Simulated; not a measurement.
# KCl, a composed functional: a self-consistent calculation at fixed positions

Program: an electronic-structure code (development build), plane waves with its own PAW datasets. The cell is a known structure type with other elements put in, at an estimated volume, with no exact symmetry. It was generated, and needn't be a real material.

## Input

Lengths are in Å, energies in eV and positions fractional. Keys for the starting density, mixing and convergence are left out.

```yaml
crystal:
  lattice:
    - [-0.0055819, 3.12911999, 3.16773395]
    - [3.12270251, 0.02768733, 3.13446472]
    - [3.11542043, 3.08856968, 0.03496842]
  atoms:
    - { symbol: K, position: [0.933854, 0.042274, 0.008761] }
    - { symbol: Cl, position: [0.504689, 0.466177, 0.485919] }
kpoints:
  mp_grid: { grid: [5, 5, 5], shift: [0.0, 0.5, 0.0] }
magnetization:
  spin_polarized: false
scf:
  occupations: { method: fermi_dirac, width: 0.0123 }
  lower_state_search: "off"
hamiltonian:
  pseudopotentials: { kind: paw }
  xc: { exchange: r2scan, correlation: pbe }
basis:
  ecutwfc: 500
```

## Result

- Free energy: -2630.6088 eV per cell, -1315.3044 eV per atom (its zero depends on the PAW datasets)
- Energy extrapolated to zero smearing: -2630.6088 eV per cell
- Valence electrons: 16
- k-points at the start of the run: 63
- Spin: not polarised

Electrons near each atom are the smooth valence density's integral over a sphere (radii in Å: K 1.40, Cl 1.28). The spheres may overlap, only waves up to 11 Å⁻¹ are summed, and the values aren't ionic charges.

| Atom | Electrons |
|---|---|
| K 1 | 7.86 |
| Cl 2 | 6.28 |

Long-wave Fourier components of the smooth valence density, as its integral over the cell times exp(-iG·r), in electrons:

| h k l | d, Å | Re | Im |
|---|---|---|---|
| 1 0 0 | 3.629 | 0.86 | 2.51 |
| 1 1 1 | 3.621 | 1.49 | -0.66 |
| 0 1 0 | 3.578 | 1.27 | -2.47 |
| 0 0 1 | 3.567 | 1.38 | -0.71 |
| 1 1 0 | 3.133 | 8.96 | 1.48 |
| 0 1 1 | 3.122 | 8.61 | -0.51 |
| 1 0 1 | 3.094 | 8.62 | 2.05 |
| 2 1 1 | 2.226 | 4.95 | 2.19 |
| 1 2 1 | 2.212 | 5.11 | 0.28 |
| 1 0 -1 | 2.211 | 4.98 | 1.36 |
| 1 -1 0 | 2.202 | 4.50 | 1.74 |
| 1 1 2 | 2.193 | 5.17 | 0.79 |
| 0 1 -1 | 2.178 | 5.12 | -0.49 |
| 2 1 0 | 1.898 | 1.18 | 1.26 |

This state isn't known to be the ground state.
